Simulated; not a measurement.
# V4F12K4, a composed functional: a self-consistent calculation at fixed positions

Program: an electronic-structure code (development build), plane waves with its own PAW datasets. The cell is strained, with displaced atoms. It was generated, and needn't be a real material.

## Input

Lengths are in Å, energies in eV and positions fractional. Keys for the starting density, mixing and convergence are left out.

```yaml
crystal:
  lattice:
    - [8.34551, -0.001637, -0.003427]
    - [-0.001637, 8.332028, -0.001087]
    - [-0.001714, -0.000544, 4.181714]
  atoms:
    - { symbol: V, position: [0.253978, 0.223152, 0.516346] }
    - { symbol: V, position: [0.244344, 0.74825, 0.488058] }
    - { symbol: V, position: [0.759845, 0.263499, 0.52038] }
    - { symbol: V, position: [0.754668, 0.736101, 0.450263] }
    - { symbol: F, position: [0.240833, 0.244942, 0.007075] }
    - { symbol: F, position: [0.235263, 0.755072, 0.04751] }
    - { symbol: F, position: [0.742709, 0.249398, 0.013012] }
    - { symbol: F, position: [0.737611, 0.74702, 0.993955] }
    - { symbol: F, position: [0.006331, 0.245415, 0.495507] }
    - { symbol: F, position: [0.007357, 0.747028, 0.496171] }
    - { symbol: F, position: [0.503918, 0.246493, 0.486139] }
    - { symbol: F, position: [0.502791, 0.739762, 0.486523] }
    - { symbol: F, position: [0.243322, 0.998198, 0.538583] }
    - { symbol: F, position: [0.259802, 0.476369, 0.500039] }
    - { symbol: F, position: [0.734922, 0.01466, 0.513146] }
    - { symbol: F, position: [0.753842, 0.484003, 0.502477] }
    - { symbol: K, position: [0.007113, 0.996853, 0.027084] }
    - { symbol: K, position: [0.993062, 0.488901, 0.011736] }
    - { symbol: K, position: [0.499895, 0.973477, 0.99575] }
    - { symbol: K, position: [0.495868, 0.485893, 0.972254] }
kpoints:
  mp_grid: { grid: [2, 2, 4], shift: [0.0, 0.0, 0.0] }
magnetization:
  spin_polarized: false
scf:
  occupations: { method: cold, width: 0.1783 }
  lower_state_search: "off"
hamiltonian:
  pseudopotentials: { kind: paw }
  xc: { exchange: r2scan, correlation: pbe }
basis:
  ecutwfc: 500
```

## Result

- Free energy: -27569.4803 eV per cell, -1378.4740 eV per atom (its zero depends on the PAW datasets)
- Energy extrapolated to zero smearing: -27569.4645 eV per cell
- Valence electrons: 172
- k-points at the start of the run: 12
- Spin: not polarised

Electrons near each atom are the smooth valence density's integral over a sphere (radii in Å: V 1.40, F 0.96, K 1.40). The spheres may overlap, only waves up to 11 Å⁻¹ are summed, and the values aren't ionic charges.

| Atom | Electrons |
|---|---|
| V 1 | 12.44 |
| V 2 | 12.46 |
| V 3 | 12.52 |
| V 4 | 12.22 |
| F 5 | 6.76 |
| F 6 | 6.80 |
| F 7 | 6.76 |
| F 8 | 6.78 |
| F 9 | 6.77 |
| F 10 | 6.78 |
| F 11 | 6.76 |
| F 12 | 6.76 |
| F 13 | 6.80 |
| F 14 | 6.75 |
| F 15 | 6.74 |
| F 16 | 6.81 |
| K 17 | 7.83 |
| K 18 | 7.83 |
| K 19 | 7.83 |
| K 20 | 7.82 |

Long-wave Fourier components of the smooth valence density, as its integral over the cell times exp(-iG·r), in electrons:

| h k l | d, Å | Re | Im |
|---|---|---|---|
| 1 0 0 | 8.345 | 0.71 | -0.53 |
| 0 1 0 | 8.332 | -0.04 | -1.92 |
| 1 -1 0 | 5.898 | -0.36 | -4.18 |
| 1 1 0 | 5.895 | 0.83 | -5.16 |
| 0 0 1 | 4.182 | -39.2 | -3.52 |
| 2 0 0 | 4.173 | -39.0 | -3.74 |
| 0 2 0 | 4.166 | -39.6 | 0.91 |
| 1 0 -1 | 3.740 | -1.36 | 2.88 |
| 0 1 -1 | 3.738 | -5.97 | 1.34 |
| 1 0 1 | 3.737 | 0.78 | -1.46 |
| 0 1 1 | 3.737 | 7.35 | 2.69 |
| 2 -1 0 | 3.732 | -3.05 | -6.17 |
| 2 1 0 | 3.730 | 2.27 | -2.15 |
| 1 -2 0 | 3.728 | -0.16 | 1.15 |

This state isn't known to be the ground state.
